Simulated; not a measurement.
# Nd2Cr2As2O2, r2SCAN: a self-consistent calculation at fixed positions

Program: an electronic-structure code (development build), plane waves with its own PAW datasets. The cell is a crystal's, with a point defect. It was generated, and needn't be a real material. It carries a charge of +1 e.

## Input

Lengths are in Å, energies in eV and positions fractional. Keys for the starting density, mixing and convergence are left out.

```yaml
crystal:
  lattice:
    - [4.019111, 0.032797, 0.006701]
    - [0.032797, 4.040253, -0.049713]
    - [0.014981, -0.111146, 9.003837]
  atoms:
    - { symbol: Nd, position: [0.264107, 0.265809, 0.127744] }
    - { symbol: Nd, position: [0.803581, 0.749386, 0.862801] }
    - { symbol: Cr, position: [0.758115, 0.272197, 0.514631] }
    - { symbol: As, position: [0.323389, 0.771158, 0.490966] }
    - { symbol: As, position: [0.31553, 0.262936, 0.658795] }
    - { symbol: Cr, position: [0.797871, 0.7848, 0.36327] }
    - { symbol: O, position: [0.736474, 0.310771, 0.995146] }
    - { symbol: O, position: [0.241786, 0.806149, 0.000913] }
kpoints:
  mp_grid: { grid: [5, 5, 2], shift: [0.0, 0.0, 0.0] }
magnetization:
  spin_polarized: false
scf:
  occupations: { method: fermi_dirac, width: 0.071 }
  lower_state_search: standard
hamiltonian:
  pseudopotentials: { kind: paw }
  xc: r2scan
total_charge: 1
basis:
  ecutwfc: 500
```

## Result

- Free energy: -32333.3341 eV per cell, -4041.6668 eV per atom (its zero depends on the PAW datasets)
- Energy extrapolated to zero smearing: -32333.1069 eV per cell
- Valence electrons: 97
- k-points at the start of the run: 26
- Spin: not polarised

Electrons near each atom are the smooth valence density's integral over a sphere (radii in Å: Nd 1.40, Cr 1.40, As 1.40, O 0.95). The spheres may overlap, only waves up to 11 Å⁻¹ are summed, and the values aren't ionic charges.

| Atom | Electrons |
|---|---|
| Nd 1 | 11.50 |
| Nd 2 | 11.53 |
| Cr 3 | 13.57 |
| As 4 | 14.37 |
| As 5 | 14.35 |
| Cr 6 | 13.51 |
| O 7 | 5.71 |
| O 8 | 5.72 |

Long-wave Fourier components of the smooth valence density, as the integral over the cell of the density times exp(-iG·r), in electrons:

| h k l | d, Å | Re | Im |
|---|---|---|---|
| 0 0 1 | 9.002 | -15.2 | 2.94 |
| 0 0 2 | 4.501 | 25.8 | -0.25 |
| 0 1 0 | 4.039 | 0.41 | -0.25 |
| 1 0 0 | 4.019 | -4.23 | -0.23 |
| 0 1 -1 | 3.720 | -8.78 | 0.56 |
| 1 0 1 | 3.675 | 8.95 | -5.42 |
| 1 0 -1 | 3.665 | 2.99 | 1.16 |
| 0 1 1 | 3.651 | 5.28 | -3.92 |
| 0 1 -2 | 3.044 | 34.1 | -0.67 |
| 1 0 2 | 3.003 | -30.7 | 10.7 |
| 0 0 3 | 3.001 | -2.28 | -3.57 |
| 1 0 -2 | 2.992 | 24.3 | -6.29 |
| 0 1 2 | 2.970 | -33.4 | 6.68 |
| 1 1 0 | 2.872 | -2.85 | 2.54 |

This state isn't known to be the ground state. Spin polarisation was switched off, and a magnetic state may lie much lower.
